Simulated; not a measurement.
# Ba2Ti2O6, r2SCAN: a self-consistent calculation at fixed positions

Program: an electronic-structure code (development build), plane waves with its own PAW datasets. The cell matches entry 1513252 of the Crystallography Open Database, at 1.032 times its volume per atom.

## Input

Lengths are in Å, energies in eV and positions fractional. Keys for the starting density, mixing and convergence are left out.

```yaml
crystal:
  lattice:
    - [4.0329552, 0.0, 4.0841946]
    - [0.0, 4.0329552, 0.0]
    - [4.0329552, 0.0, -4.0841946]
  atoms:
    - { symbol: Ba, position: [0.0, 0.0, 0.0] }
    - { symbol: Ba, position: [0.5, 0.0, 0.5] }
    - { symbol: Ti, position: [0.488, 0.5, 0.012] }
    - { symbol: Ti, position: [0.988, 0.5, 0.512] }
    - { symbol: O, position: [0.2715, 0.5, 0.2285] }
    - { symbol: O, position: [0.7715, 0.5, 0.7285] }
    - { symbol: O, position: [0.2665, 0.5, 0.7335] }
    - { symbol: O, position: [0.7665, 0.5, 0.2335] }
    - { symbol: O, position: [0.0165, 0.0, 0.4835] }
    - { symbol: O, position: [0.5165, 0.0, 0.9835] }
kpoints:
  mp_grid: { grid: [3, 5, 3], shift: [0.0, 0.5, 0.0] }
magnetization:
  spin_polarized: true
scf:
  occupations: { method: cold, width: 0.2159 }
hamiltonian:
  pseudopotentials: { kind: paw }
  xc: r2scan
basis:
  ecutwfc: 500
```

## Result

- Free energy: -20367.5294 eV per cell, -2036.7529 eV per atom (its zero depends on the PAW datasets)
- Energy extrapolated to zero smearing: -20367.5294 eV per cell
- Valence electrons: 80
- k-points at the start of the run: 12
- Spin: collinear, with every site's spin moment under 0.01 μB

Electrons near each atom are the smooth valence density's integral over a sphere (radii in Å: Ba 1.40, Ti 1.40, O 0.95). The spheres may overlap, only waves up to 11 Å⁻¹ are summed, and the values aren't ionic charges.

| Atom | Electrons |
|---|---|
| Ba 1 | 7.42 |
| Ba 2 | 7.42 |
| Ti 3 | 11.77 |
| Ti 4 | 11.77 |
| O 5 | 5.77 |
| O 6 | 5.77 |
| O 7 | 5.72 |
| O 8 | 5.72 |
| O 9 | 5.72 |
| O 10 | 5.72 |

Long-wave Fourier components of the smooth valence density, as its integral over the cell times exp(-iG·r), in electrons:

| h k l | d, Å | Re | Im |
|---|---|---|---|
| 1 0 -1 | 4.084 | -16.9 | -1.14 |
| 0 1 0 | 4.033 | -17.0 | 0.00 |
| 1 0 1 | 4.033 | -17.0 | 0.00 |
| 0 0 2 | 2.870 | 11.4 | -4.51 |
| 1 1 -1 | 2.870 | 11.4 | 4.51 |
| 1 -1 -1 | 2.870 | 11.4 | 4.51 |
| 2 0 0 | 2.870 | 11.4 | 4.51 |
| 1 1 1 | 2.852 | 11.1 | 0.00 |
| 1 -1 1 | 2.852 | 11.1 | 0.00 |
| 0 1 2 | 2.338 | 14.0 | 6.82 |
| 0 1 -2 | 2.338 | 14.0 | -6.82 |
| 2 1 0 | 2.338 | 14.0 | -6.82 |
| 2 -1 0 | 2.338 | 14.0 | -6.82 |
| 2 0 -2 | 2.042 | 28.2 | -5.48 |

This state isn't known to be the ground state.
